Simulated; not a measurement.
# ScV2O8K3, PBE: a self-consistent calculation at fixed positions

Program: an electronic-structure code (development build), plane waves with its own PAW datasets. The cell is strained, with displaced atoms. It was generated, and needn't be a real material.

## Input

Lengths are in Å, energies in eV and positions fractional. Keys for the starting density, mixing and convergence are left out.

```yaml
crystal:
  lattice:
    - [5.84930664, -0.00233466, 0.0122844]
    - [-2.9266752, 5.05593862, 0.00450713]
    - [0.01593064, 0.01594668, 7.58445789]
  atoms:
    - { symbol: Sc, position: [0.00060899, 0.00198159, 0.5003532] }
    - { symbol: V, position: [0.66777551, 0.33240618, 0.74754535] }
    - { symbol: V, position: [0.33617266, 0.6693768, 0.25189562] }
    - { symbol: O, position: [0.66842764, 0.33018404, 0.9671848] }
    - { symbol: O, position: [0.33609295, 0.66832549, 0.03361962] }
    - { symbol: O, position: [0.34037505, 0.17213033, 0.66617104] }
    - { symbol: O, position: [0.83232205, 0.17143497, 0.66547054] }
    - { symbol: O, position: [0.83168779, 0.65541645, 0.66722375] }
    - { symbol: O, position: [0.17296203, 0.34270951, 0.32988159] }
    - { symbol: O, position: [0.17139061, 0.83130953, 0.33323577] }
    - { symbol: O, position: [0.66175108, 0.83391428, 0.33219219] }
    - { symbol: K, position: [0.66897298, 0.33645124, 0.30920551] }
    - { symbol: K, position: [0.3331524, 0.66721949, 0.69056662] }
    - { symbol: K, position: [0.99818463, 0.99963098, 0.00160116] }
kpoints:
  mp_grid: { grid: [4, 4, 3], shift: [0.5, 0.0, 0.0] }
magnetization:
  spin_polarized: false
scf:
  occupations: { method: fermi_dirac }
  lower_state_search: "off"
hamiltonian:
  pseudopotentials: { kind: paw }
  xc: pbe
total_charge: -1
basis:
  ecutwfc: 420
```

## Result

- Free energy: -17122.0441 eV per cell, -1223.0032 eV per atom (its zero depends on the PAW datasets)
- Energy extrapolated to zero smearing: -17121.9561 eV per cell
- Valence electrons: 113
- k-points at the start of the run: 24
- Spin: not polarised

Electrons near each atom are the smooth valence density's integral over a sphere (radii in Å: Sc 1.40, V 1.40, O 0.95, K 1.40). The spheres may overlap, only waves up to 11 Å⁻¹ are summed, and the values aren't ionic charges.

| Atom | Electrons |
|---|---|
| Sc 1 | 9.91 |
| V 2 | 14.68 |
| V 3 | 14.71 |
| O 4 | 5.71 |
| O 5 | 5.72 |
| O 6 | 5.72 |
| O 7 | 5.73 |
| O 8 | 5.73 |
| O 9 | 5.73 |
| O 10 | 5.72 |
| O 11 | 5.73 |
| K 12 | 7.89 |
| K 13 | 7.89 |
| K 14 | 7.81 |

Long-wave Fourier components of the smooth valence density, as its integral over the cell times exp(-iG·r), in electrons:

| h k l | d, Å | Re | Im |
|---|---|---|---|
| 0 0 1 | 7.584 | -13.9 | -0.20 |
| 1 -1 0 | 5.065 | -3.30 | 0.25 |
| 1 0 0 | 5.061 | -2.91 | 0.20 |
| 0 1 0 | 5.055 | -2.80 | -0.17 |
| 1 0 1 | 4.221 | -23.5 | 0.41 |
| 1 -1 1 | 4.215 | 10.7 | -0.09 |
| 0 1 1 | 4.214 | 11.0 | -0.10 |
| 1 -1 -1 | 4.209 | -23.6 | 0.52 |
| 1 0 -1 | 4.199 | 10.5 | -0.15 |
| 0 1 -1 | 4.198 | -23.6 | 0.44 |
| 0 0 2 | 3.792 | -20.5 | -0.47 |
| 1 0 2 | 3.043 | 15.5 | -0.03 |
| 0 1 2 | 3.040 | 18.9 | -0.01 |
| 1 -1 2 | 3.038 | 18.9 | -0.11 |

This state isn't known to be the ground state.
